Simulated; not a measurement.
# O4IPrBi2, PBE: a self-consistent calculation at fixed positions

Program: an electronic-structure code (development build), plane waves with its own PAW datasets. The cell is disordered. It was generated, and needn't be a real material.

## Input

Lengths are in Å, energies in eV and positions fractional. Keys for the starting density, mixing and convergence are left out.

```yaml
crystal:
  lattice:
    - [6.702495, -0.707448, 0.280802]
    - [-0.37454, 4.818522, -0.039777]
    - [-0.074269, -0.295947, 4.890159]
  atoms:
    - { symbol: O, position: [0.909879, 0.061262, 0.226224] }
    - { symbol: O, position: [0.011912, 0.81021, 0.951702] }
    - { symbol: O, position: [0.957449, 0.884513, 0.578893] }
    - { symbol: O, position: [0.249053, 0.972885, 0.747176] }
    - { symbol: I, position: [0.296471, 0.475792, 0.687017] }
    - { symbol: Pr, position: [0.675398, 0.497042, 0.226327] }
    - { symbol: Bi, position: [0.313692, 0.907129, 0.246054] }
    - { symbol: Bi, position: [0.618734, 0.987521, 0.722831] }
kpoints:
  mp_grid: { grid: [3, 4, 4], shift: [0.5, 0.0, 0.5] }
magnetization:
  spin_polarized: false
scf:
  occupations: { method: fermi_dirac }
  lower_state_search: "off"
hamiltonian:
  pseudopotentials: { kind: paw }
  xc: pbe
basis:
  ecutwfc: 420
```

## Result

- Free energy: -41498.7195 eV per cell, -5187.3399 eV per atom (its zero depends on the PAW datasets)
- Energy extrapolated to zero smearing: -41498.4546 eV per cell
- Valence electrons: 84
- k-points at the start of the run: 24
- Spin: not polarised

Electrons near each atom are the smooth valence density's integral over a sphere (radii in Å: O 0.95, I 1.40, Pr 1.40, Bi 1.40). The spheres may overlap, only waves up to 11 Å⁻¹ are summed, and the values aren't ionic charges.

| Atom | Electrons |
|---|---|
| O 1 | 5.32 |
| O 2 | 5.34 |
| O 3 | 5.32 |
| O 4 | 5.50 |
| I 5 | 15.03 |
| Pr 6 | 10.32 |
| Bi 7 | 12.74 |
| Bi 8 | 12.86 |

Long-wave Fourier components of the smooth valence density, as the integral over the cell of the density times exp(-iG·r), in electrons:

| h k l | d, Å | Re | Im |
|---|---|---|---|
| 1 0 0 | 6.632 | -7.56 | -9.53 |
| 0 0 1 | 4.888 | -4.50 | 7.64 |
| 0 1 0 | 4.743 | 14.6 | 12.1 |
| 1 -1 0 | 4.236 | 1.48 | -1.85 |
| 1 0 1 | 3.974 | 12.0 | -0.43 |
| 1 0 -1 | 3.896 | -5.57 | 6.58 |
| 1 1 0 | 3.566 | 9.46 | 6.44 |
| 0 1 -1 | 3.515 | 0.72 | 1.53 |
| 1 -1 1 | 3.317 | -17.7 | -5.64 |
| 2 0 0 | 3.316 | -12.1 | 4.22 |
| 0 1 1 | 3.303 | 1.31 | 1.76 |
| 1 -1 -1 | 3.097 | 11.4 | -9.05 |
| 2 -1 0 | 2.982 | 10.5 | -2.45 |
| 1 1 -1 | 2.931 | 24.9 | 5.54 |

This state isn't known to be the ground state. Spin polarisation was switched off, and a magnetic state may lie much lower.
